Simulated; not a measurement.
# Mg3As3Zr3, PBE: a self-consistent calculation at fixed positions

Program: an electronic-structure code (development build), plane waves with its own PAW datasets. The cell is a known structure type with other elements put in, at an estimated volume. It was generated, and needn't be a real material.

## Input

Lengths are in Å, energies in eV and positions fractional. Keys for the starting density, mixing and convergence are left out.

```yaml
crystal:
  lattice:
    - [3.448945, 5.973745, 0.0]
    - [-3.448945, 5.973745, 0.0]
    - [0.0, 0.0, 4.221515]
  atoms:
    - { symbol: Mg, position: [0.7561, 0.2439, 0.5] }
    - { symbol: Mg, position: [0.2439, 0.0, 0.5] }
    - { symbol: Mg, position: [0.0, 0.7561, 0.5] }
    - { symbol: As, position: [0.0, 0.0, 0.0] }
    - { symbol: As, position: [0.6667, 0.6666, 0.5] }
    - { symbol: As, position: [0.3333, 0.3334, 0.5] }
    - { symbol: Zr, position: [0.42431, 0.57569, 0.0] }
    - { symbol: Zr, position: [0.57569, 0.0, 0.0] }
    - { symbol: Zr, position: [0.0, 0.42431, 0.0] }
kpoints:
  mp_grid: { grid: [3, 3, 4], shift: [0.0, 0.0, 0.5] }
magnetization:
  spin_polarized: false
scf:
  occupations: { method: fermi_dirac }
  lower_state_search: "off"
hamiltonian:
  pseudopotentials: { kind: paw }
  xc: pbe
basis:
  ecutwfc: 420
```

## Result

- Free energy: -32895.7302 eV per cell, -3655.0811 eV per atom (its zero depends on the PAW datasets)
- Energy extrapolated to zero smearing: -32895.6238 eV per cell
- Valence electrons: 111
- k-points at the start of the run: 8
- Spin: not polarised

Electrons near each atom are the smooth valence density's integral over a sphere (radii in Å: Mg 1.40, As 1.40, Zr 1.40). The spheres may overlap, only waves up to 11 Å⁻¹ are summed, and the values aren't ionic charges.

| Atom | Electrons |
|---|---|
| Mg 1 | 9.19 |
| Mg 2 | 9.19 |
| Mg 3 | 9.19 |
| As 4 | 14.25 |
| As 5 | 14.25 |
| As 6 | 14.25 |
| Zr 7 | 9.97 |
| Zr 8 | 9.97 |
| Zr 9 | 9.97 |

Long-wave Fourier components of the smooth valence density, as its integral over the cell times exp(-iG·r), in electrons:

| h k l | d, Å | Re | Im |
|---|---|---|---|
| 0 1 0 | 5.974 | 1.98 | 0.00 |
| 1 0 0 | 5.974 | 1.99 | 0.00 |
| 1 1 0 | 5.974 | 1.99 | 0.00 |
| 0 0 1 | 4.221 | -12.0 | 0.00 |
| 1 2 0 | 3.449 | 17.6 | -2.65 |
| 1 -1 0 | 3.449 | 17.6 | -2.65 |
| 2 1 0 | 3.449 | 17.6 | 2.65 |
| 0 1 1 | 3.447 | 8.51 | 0.00 |
| 0 1 -1 | 3.447 | 8.51 | 0.00 |
| 1 0 1 | 3.447 | 8.51 | 0.00 |
| 1 0 -1 | 3.447 | 8.51 | 0.00 |
| 1 1 1 | 3.447 | 8.51 | 0.00 |
| 1 1 -1 | 3.447 | 8.51 | 0.00 |
| 0 2 0 | 2.987 | 5.56 | 0.00 |

This state isn't known to be the ground state.
